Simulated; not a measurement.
# S4Dy4F4, PBE: a self-consistent calculation at fixed positions

Program: an electronic-structure code (development build), plane waves with its own PAW datasets. The cell is a known structure type with other elements put in, at an estimated volume. It was generated, and needn't be a real material.

## Input

Lengths are in Å, energies in eV and positions fractional. Keys for the starting density, mixing and convergence are left out.

```yaml
crystal:
  lattice:
    - [7.92081635, 0.0, 0.0]
    - [0.0, 3.96040817, 0.0]
    - [0.0, 0.0, 6.89085039]
  atoms:
    - { symbol: S, position: [0.125, 0.25, 0.6493] }
    - { symbol: S, position: [0.625, 0.25, 0.6493] }
    - { symbol: S, position: [0.375, 0.75, 0.3507] }
    - { symbol: S, position: [0.875, 0.75, 0.3507] }
    - { symbol: Dy, position: [0.125, 0.25, 0.22921], spin: 5.0 }
    - { symbol: Dy, position: [0.625, 0.25, 0.22921], spin: 5.0 }
    - { symbol: Dy, position: [0.375, 0.75, 0.77079], spin: 5.0 }
    - { symbol: Dy, position: [0.875, 0.75, 0.77079], spin: 5.0 }
    - { symbol: F, position: [0.375, 0.25, 0.0] }
    - { symbol: F, position: [0.875, 0.25, 0.0] }
    - { symbol: F, position: [0.125, 0.75, 0.0] }
    - { symbol: F, position: [0.625, 0.75, 0.0] }
kpoints:
  mp_grid: { grid: [3, 5, 3], shift: [0.5, 0.5, 0.0] }
magnetization:
  spin_polarized: true
scf:
  occupations: { method: fermi_dirac }
hamiltonian:
  pseudopotentials: { kind: paw }
  xc: pbe
basis:
  ecutwfc: 420
```

## Result

- Free energy: -49286.1303 eV per cell, -4107.1775 eV per atom (its zero depends on the PAW datasets)
- Energy extrapolated to zero smearing: -49285.7620 eV per cell
- Valence electrons: 132
- k-points at the start of the run: 23 (the crystal's symmetry wasn't imposed)
- Spin: collinear
- Total spin moment of the cell: about 19.8 μB

Electrons near each atom are the smooth valence density's integral over a sphere (radii in Å: S 1.32, Dy 1.40, F 0.96). The spheres may overlap, only waves up to 11 Å⁻¹ are summed, and the values aren't ionic charges. The spin moments are the program's own, from other spheres that don't overlap.

| Atom | Electrons | Spin moment, μB |
|---|---|---|
| S 1 | 5.34 | 0.07 |
| S 2 | 5.34 | 0.07 |
| S 3 | 5.34 | 0.07 |
| S 4 | 5.34 | 0.07 |
| Dy 5 | 17.58 | 4.79 |
| Dy 6 | 17.58 | 4.79 |
| Dy 7 | 17.58 | 4.79 |
| Dy 8 | 17.58 | 4.79 |
| F 9 | 6.70 | 0.01 |
| F 10 | 6.70 | 0.01 |
| F 11 | 6.70 | 0.01 |
| F 12 | 6.70 | 0.01 |

Long-wave Fourier components of the smooth valence density, as its integral over the cell times exp(-iG·r), in electrons:

| h k l | d, Å | Re | Im |
|---|---|---|---|
| 0 0 1 | 6.891 | 23.6 | 0.00 |
| 0 0 2 | 3.445 | -33.5 | 0.00 |
| 2 0 1 | 3.434 | -43.5 | 0.00 |
| 2 0 -1 | 3.434 | 43.5 | 0.00 |
| 0 1 1 | 3.434 | -43.5 | 0.00 |
| 0 1 -1 | 3.434 | 43.5 | 0.00 |
| 2 1 0 | 2.800 | -35.9 | 0.00 |
| 2 -1 0 | 2.800 | 35.8 | 0.00 |
| 2 0 2 | 2.599 | -19.1 | 0.00 |
| 2 0 -2 | 2.599 | 19.1 | 0.00 |
| 0 1 2 | 2.599 | -19.1 | 0.00 |
| 0 1 -2 | 2.599 | 19.1 | 0.00 |
| 2 1 1 | 2.594 | 19.0 | 0.00 |
| 2 1 -1 | 2.594 | 19.0 | 0.00 |

This state isn't known to be the ground state. An open f shell has many self-consistent states, and a run often ends in a higher one.
